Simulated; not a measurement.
# Mg2In4O8, a composed functional: a self-consistent calculation at fixed positions

Program: an electronic-structure code (development build), plane waves with its own PAW datasets. The cell is a known structure type with other elements put in, then strained and with its atoms displaced. It was generated, and needn't be a real material.

## Input

Lengths are in Å, energies in eV and positions fractional. Keys for the starting density, mixing and convergence are left out.

```yaml
crystal:
  lattice:
    - [0.055445, 6.245668, 0.004611]
    - [6.123355, 0.055445, 0.020487]
    - [3.072794, 3.146819, -5.088422]
  atoms:
    - { symbol: Mg, position: [0.025503, 0.986049, 0.969857] }
    - { symbol: Mg, position: [0.746072, 0.252323, 0.486328] }
    - { symbol: In, position: [0.858768, 0.61878, 0.766706] }
    - { symbol: In, position: [0.354906, 0.618951, 0.247136] }
    - { symbol: In, position: [0.402328, 0.603107, 0.742551] }
    - { symbol: In, position: [0.360997, 0.148312, 0.257229] }
    - { symbol: O, position: [0.616734, 0.333519, 0.25769] }
    - { symbol: O, position: [0.096503, 0.366603, 0.763511] }
    - { symbol: O, position: [0.13772, 0.387869, 0.22331] }
    - { symbol: O, position: [0.125569, 0.850022, 0.721797] }
    - { symbol: O, position: [0.154427, 0.847168, 0.257285] }
    - { symbol: O, position: [0.606562, 0.374929, 0.715248] }
    - { symbol: O, position: [0.595856, 0.837917, 0.272532] }
    - { symbol: O, position: [0.591714, 0.810436, 0.766175] }
kpoints:
  mp_grid: { grid: [4, 4, 4], shift: [0.5, 0.0, 0.0] }
magnetization:
  spin_polarized: false
scf:
  occupations: { method: fermi_dirac }
  lower_state_search: "off"
hamiltonian:
  pseudopotentials: { kind: paw }
  xc: { exchange: pbe, correlation: lyp }
total_charge: -1
basis:
  ecutwfc: 420
```

## Result

- Free energy: -30764.3521 eV per cell, -2197.4537 eV per atom (its zero depends on the PAW datasets)
- Energy extrapolated to zero smearing: -30764.3276 eV per cell
- Valence electrons: 121
- k-points at the start of the run: 32
- Spin: not polarised

Electrons near each atom are the smooth valence density's integral over a sphere (radii in Å: Mg 1.40, In 1.40, O 0.95). The spheres may overlap, only waves up to 11 Å⁻¹ are summed, and the values aren't ionic charges.

| Atom | Electrons |
|---|---|
| Mg 1 | 9.20 |
| Mg 2 | 9.65 |
| In 3 | 11.76 |
| In 4 | 11.97 |
| In 5 | 12.17 |
| In 6 | 11.79 |
| O 7 | 5.73 |
| O 8 | 5.67 |
| O 9 | 5.75 |
| O 10 | 5.73 |
| O 11 | 5.76 |
| O 12 | 5.79 |
| O 13 | 5.63 |
| O 14 | 5.82 |

Long-wave Fourier components of the smooth valence density, as its integral over the cell times exp(-iG·r), in electrons:

| h k l | d, Å | Re | Im |
|---|---|---|---|
| 1 0 0 | 5.330 | -9.44 | -9.59 |
| 1 0 1 | 5.323 | -7.28 | 4.67 |
| 0 1 0 | 5.265 | -12.3 | 6.73 |
| 0 1 1 | 5.234 | -9.38 | -5.20 |
| 0 0 1 | 5.101 | -1.33 | 0.65 |
| 1 1 1 | 4.412 | 2.47 | 0.45 |
| 1 -1 0 | 4.333 | 2.04 | -2.13 |
| 1 1 0 | 3.346 | 15.9 | -2.46 |
| 1 1 2 | 3.327 | 15.2 | -2.07 |
| 1 -1 1 | 3.308 | 15.3 | 7.53 |
| 1 -1 -1 | 3.296 | 13.2 | -5.11 |
| 2 0 1 | 3.123 | 14.0 | 10.7 |
| 0 2 1 | 3.061 | 14.7 | 5.59 |
| 1 0 -1 | 2.988 | 22.5 | -18.7 |

This state isn't known to be the ground state.
